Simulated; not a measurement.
# SeF3, PBE: a self-consistent calculation at fixed positions

Program: an electronic-structure code (development build), plane waves with its own PAW datasets. The system is an isolated atom, molecule or cluster in a periodic box.

## Input

Lengths are in Å, energies in eV and positions fractional. Keys for the starting density, mixing and convergence are left out.

```yaml
crystal:
  lattice:
    - [14.44158, 0.0, 0.0]
    - [0.0, 12.861992, 0.0]
    - [0.0, 0.0, 14.743327]
  atoms:
    - { symbol: Se, position: [0.484911241, 0.463286785, 0.499575464] }
    - { symbol: F, position: [0.412613515, 0.510795581, 0.595831325] }
    - { symbol: F, position: [0.587386485, 0.536713215, 0.516588257] }
    - { symbol: F, position: [0.432189741, 0.515511226, 0.404168675] }
kpoints:
  mp_grid: { grid: [1, 1, 1], shift: [0.0, 0.0, 0.0] }
magnetization:
  spin_polarized: false
scf:
  occupations: { method: fermi_dirac }
  lower_state_search: "off"
hamiltonian:
  pseudopotentials: { kind: paw }
  xc: pbe
basis:
  ecutwfc: 420
```

## Result

- Free energy: -7889.6985 eV per cell, -1972.4246 eV per atom (its zero depends on the PAW datasets)
- Energy extrapolated to zero smearing: -7889.5928 eV per cell
- Valence electrons: 37
- k-points at the start of the run: 1
- Spin: not polarised

Electrons near each atom are the smooth valence density's integral over a sphere (radii in Å: Se 1.40, F 0.96). The spheres may overlap, only waves up to 11 Å⁻¹ are summed, and the values aren't ionic charges.

| Atom | Electrons |
|---|---|
| Se 1 | 15.87 |
| F 2 | 6.63 |
| F 3 | 6.67 |
| F 4 | 6.70 |

Long-wave Fourier components of the smooth valence density, as its integral over the cell times exp(-iG·r), in electrons:

| h k l | d, Å | Re | Im |
|---|---|---|---|
| 0 0 1 | 14.743 | -33.9 | 0.74 |
| 1 0 0 | 14.442 | -33.6 | -4.38 |
| 0 1 0 | 12.862 | -35.6 | -0.67 |
| 1 0 1 | 10.317 | 31.0 | 2.79 |
| 1 0 -1 | 10.317 | 30.8 | 3.56 |
| 0 1 1 | 9.692 | 32.5 | 0.13 |
| 0 1 -1 | 9.692 | 32.7 | 1.58 |
| 1 1 0 | 9.605 | 31.7 | 5.33 |
| 1 -1 0 | 9.605 | 32.9 | 3.34 |
| 1 1 1 | 8.048 | -29.0 | -4.04 |
| 1 1 -1 | 8.048 | -29.0 | -4.58 |
| 1 -1 1 | 8.048 | -30.5 | -1.52 |
| 1 -1 -1 | 8.048 | -30.2 | -2.49 |
| 0 0 2 | 7.372 | 25.9 | -1.39 |

This state isn't known to be the ground state.
